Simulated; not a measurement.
# ErSe2Cs, a composed functional: a self-consistent calculation at fixed positions

Program: an electronic-structure code (development build), plane waves with its own PAW datasets. The cell is a known structure type with other elements put in, at an estimated volume. It was generated, and needn't be a real material.

## Input

Lengths are in Å, energies in eV and positions fractional. Keys for the starting density, mixing and convergence are left out.

```yaml
crystal:
  lattice:
    - [4.218028, 0.0, 0.0]
    - [-2.109014, 3.652921, 0.0]
    - [0.0, -2.435277, 7.963199]
  atoms:
    - { symbol: Er, position: [0.5, 0.0, 0.5] }
    - { symbol: Se, position: [0.2311, 0.4622, 0.6933] }
    - { symbol: Se, position: [0.7689, 0.5378, 0.3067] }
    - { symbol: Cs, position: [0.0, 0.0, 0.0] }
kpoints:
  mp_grid: { grid: [5, 5, 3], shift: [0.0, 0.5, 0.5] }
magnetization:
  spin_polarized: false
scf:
  occupations: { method: fermi_dirac }
  lower_state_search: "off"
hamiltonian:
  pseudopotentials: { kind: paw }
  xc:
    exchange: { pbe: { weight: 1.0, kappa: 0.577, mu: 0.2582 } }
    correlation: pbe
basis:
  ecutwfc: 420
```

## Result

- Free energy: -28793.2682 eV per cell, -7198.3171 eV per atom (its zero depends on the PAW datasets)
- Energy extrapolated to zero smearing: -28792.9766 eV per cell
- Valence electrons: 63
- k-points at the start of the run: 24
- Spin: not polarised

Electrons near each atom are the smooth valence density's integral over a sphere (radii in Å: Er 1.40, Se 1.40, Cs 1.40). The spheres may overlap, only waves up to 11 Å⁻¹ are summed, and the values aren't ionic charges.

| Atom | Electrons |
|---|---|
| Er 1 | 19.91 |
| Se 2 | 15.09 |
| Se 3 | 15.09 |
| Cs 4 | 6.69 |

Long-wave Fourier components of the smooth valence density, as the integral over the cell of the density times exp(-iG·r), in electrons:

| h k l | d, Å | Re | Im |
|---|---|---|---|
| 0 0 1 | 7.963 | -23.4 | 0.00 |
| 0 0 2 | 3.982 | 2.10 | 0.00 |
| 0 1 -1 | 3.611 | -9.06 | 0.00 |
| 1 0 0 | 3.611 | -9.06 | 0.00 |
| 1 -1 0 | 3.611 | -9.06 | 0.00 |
| 0 1 0 | 3.493 | -3.55 | 0.00 |
| 1 0 -1 | 3.493 | -3.55 | 0.00 |
| 1 -1 1 | 3.493 | -3.55 | 0.00 |
| 0 1 -2 | 3.116 | 38.0 | 0.00 |
| 1 0 1 | 3.116 | 38.0 | 0.00 |
| 1 -1 -1 | 3.116 | 38.0 | 0.00 |
| 0 1 1 | 2.902 | 0.53 | 0.00 |
| 1 0 -2 | 2.902 | 0.53 | 0.00 |
| 1 -1 2 | 2.902 | 0.53 | 0.00 |

This state isn't known to be the ground state. Spin polarisation was switched off, and a magnetic state may lie much lower.
